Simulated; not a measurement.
# Ru2Br4, BLYP with spin-orbit coupling: a self-consistent calculation at fixed positions

Program: an electronic-structure code (development build), plane waves with its own PAW datasets. The cell is a known structure type with other elements put in, then strained and with its atoms displaced. It was generated, and needn't be a real material.

## Input

Lengths are in Å, energies in eV and positions fractional. Keys for the starting density, mixing and convergence are left out.

```yaml
crystal:
  lattice:
    - [5.104772, -0.022175, -0.084346]
    - [-0.026838, 6.317873, 0.110799]
    - [-0.063948, 0.069407, 4.013074]
  atoms:
    - { symbol: Ru, position: [0.965341, 0.04232, 0.010738], spin: 2, spin_axis: [-0.01593, 0.01729, 0.99972] }
    - { symbol: Ru, position: [0.442989, 0.540039, 0.419446], spin: 2, spin_axis: [-0.01593, 0.01729, 0.99972] }
    - { symbol: Br, position: [0.271446, 0.355436, 0.991083] }
    - { symbol: Br, position: [0.779123, 0.631134, 0.032303] }
    - { symbol: Br, position: [0.677231, 0.146883, 0.560711] }
    - { symbol: Br, position: [0.324625, 0.860704, 0.559639] }
kpoints:
  mp_grid: { grid: [4, 3, 5], shift: [0.5, 0.5, 0.5] }
magnetization:
  noncollinear: true
  spin_orbit: true
scf:
  occupations: { method: fermi_dirac }
hamiltonian:
  pseudopotentials: { kind: paw_fr }
  xc: blyp
basis:
  ecutwfc: 420
```

## Result

- Free energy: -22964.9111 eV per cell, -3827.4852 eV per atom (its zero depends on the PAW datasets)
- Energy extrapolated to zero smearing: -22964.8198 eV per cell
- Valence electrons: 60
- k-points at the start of the run: 60
- Spin: spinor wavefunctions, with every site's spin moment under 0.01 μB

Electrons near each atom are the smooth valence density's integral over a sphere (radii in Å: Ru 1.40, Br 1.40). The spheres may overlap, only waves up to 11 Å⁻¹ are summed, and the values aren't ionic charges.

| Atom | Electrons |
|---|---|
| Ru 1 | 14.93 |
| Ru 2 | 15.41 |
| Br 3 | 6.39 |
| Br 4 | 6.17 |
| Br 5 | 6.26 |
| Br 6 | 6.37 |

Long-wave Fourier components of the smooth valence density, as its integral over the cell times exp(-iG·r), in electrons:

| h k l | d, Å | Re | Im |
|---|---|---|---|
| 0 1 0 | 6.315 | -0.37 | -0.64 |
| 1 0 0 | 5.103 | -3.71 | -1.74 |
| 0 0 1 | 4.010 | 2.02 | -4.10 |
| 1 -1 0 | 3.984 | 18.0 | 10.9 |
| 1 1 0 | 3.954 | 20.6 | 1.29 |
| 0 1 1 | 3.439 | 12.9 | 1.04 |
| 0 1 -1 | 3.333 | 9.07 | -11.4 |
| 1 0 -1 | 3.203 | 21.9 | 2.43 |
| 0 2 0 | 3.157 | 15.1 | -10.1 |
| 1 0 1 | 3.104 | 19.5 | 7.91 |
| 1 -1 -1 | 2.895 | 7.69 | 5.33 |
| 1 1 -1 | 2.820 | -4.75 | 3.12 |
| 1 1 1 | 2.811 | -4.52 | -4.62 |
| 1 -1 1 | 2.762 | 11.7 | -6.84 |

This state isn't known to be the ground state.
